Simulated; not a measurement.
# La3Pd2O10, a composed functional: a self-consistent calculation at fixed positions

Program: an electronic-structure code (development build), plane waves with its own PAW datasets. The cell is a known structure type with other elements put in, at an estimated volume. It was generated, and needn't be a real material.

## Input

Lengths are in Å, energies in eV and positions fractional. Keys for the starting density, mixing and convergence are left out.

```yaml
crystal:
  lattice:
    - [4.021167, 4.047599, 0.0]
    - [4.021167, -4.047599, 0.0]
    - [3.0777, 0.0, -6.377893]
  atoms:
    - { symbol: La, position: [0.5, 0.5, 0.0] }
    - { symbol: La, position: [0.24319, 0.75681, 0.5] }
    - { symbol: La, position: [0.75681, 0.24319, 0.5] }
    - { symbol: Pd, position: [0.13397, 0.13397, 0.82162] }
    - { symbol: Pd, position: [0.86603, 0.86603, 0.17838] }
    - { symbol: O, position: [0.86059, 0.86059, 0.8941] }
    - { symbol: O, position: [0.13941, 0.13941, 0.1059] }
    - { symbol: O, position: [0.37728, 0.90258, 0.78779] }
    - { symbol: O, position: [0.09742, 0.62272, 0.21221] }
    - { symbol: O, position: [0.62272, 0.09742, 0.21221] }
    - { symbol: O, position: [0.90258, 0.37728, 0.78779] }
    - { symbol: O, position: [0.40242, 0.40242, 0.71862] }
    - { symbol: O, position: [0.59758, 0.59758, 0.28138] }
    - { symbol: O, position: [0.17857, 0.17857, 0.52311] }
    - { symbol: O, position: [0.82143, 0.82143, 0.47689] }
kpoints:
  mp_grid: { grid: [4, 4, 3], shift: [0.0, 0.0, 0.0] }
magnetization:
  spin_polarized: false
scf:
  occupations: { method: fermi_dirac }
  lower_state_search: "off"
hamiltonian:
  pseudopotentials: { kind: paw }
  xc:
    exchange: { pbe: { weight: 1.0, kappa: 0.801, mu: 0.1513 } }
    correlation: lda
basis:
  ecutwfc: 420
```

## Result

- Free energy: -38378.2076 eV per cell, -2558.5472 eV per atom (its zero depends on the PAW datasets)
- Energy extrapolated to zero smearing: -38377.9873 eV per cell
- Valence electrons: 129
- k-points at the start of the run: 17
- Spin: not polarised

Electrons near each atom are the smooth valence density's integral over a sphere (radii in Å: La 1.40, Pd 1.40, O 0.95). The spheres may overlap, only waves up to 11 Å⁻¹ are summed, and the values aren't ionic charges.

| Atom | Electrons |
|---|---|
| La 1 | 8.11 |
| La 2 | 8.13 |
| La 3 | 8.13 |
| Pd 4 | 18.10 |
| Pd 5 | 18.10 |
| O 6 | 5.58 |
| O 7 | 5.58 |
| O 8 | 5.60 |
| O 9 | 5.60 |
| O 10 | 5.60 |
| O 11 | 5.60 |
| O 12 | 5.69 |
| O 13 | 5.69 |
| O 14 | 5.62 |
| O 15 | 5.62 |

Long-wave Fourier components of the smooth valence density, as its integral over the cell times exp(-iG·r), in electrons:

| h k l | d, Å | Re | Im |
|---|---|---|---|
| 0 0 1 | 6.378 | 6.26 | 0.00 |
| 0 1 0 | 5.398 | 17.3 | 0.00 |
| 1 0 0 | 5.398 | 17.3 | 0.00 |
| 0 1 1 | 4.995 | 27.3 | 0.00 |
| 1 0 1 | 4.995 | 27.3 | 0.00 |
| 1 -1 0 | 4.048 | 31.8 | 0.00 |
| 1 1 1 | 3.978 | 25.4 | 0.00 |
| 1 1 0 | 3.622 | 4.71 | 0.00 |
| 0 1 -1 | 3.587 | -16.3 | 0.00 |
| 1 0 -1 | 3.587 | -16.3 | 0.00 |
| 1 -1 1 | 3.417 | 16.9 | 0.00 |
| 1 -1 -1 | 3.417 | 16.9 | 0.00 |
| 0 1 2 | 3.244 | 0.66 | 0.00 |
| 1 0 2 | 3.244 | 0.66 | 0.00 |

This state isn't known to be the ground state.
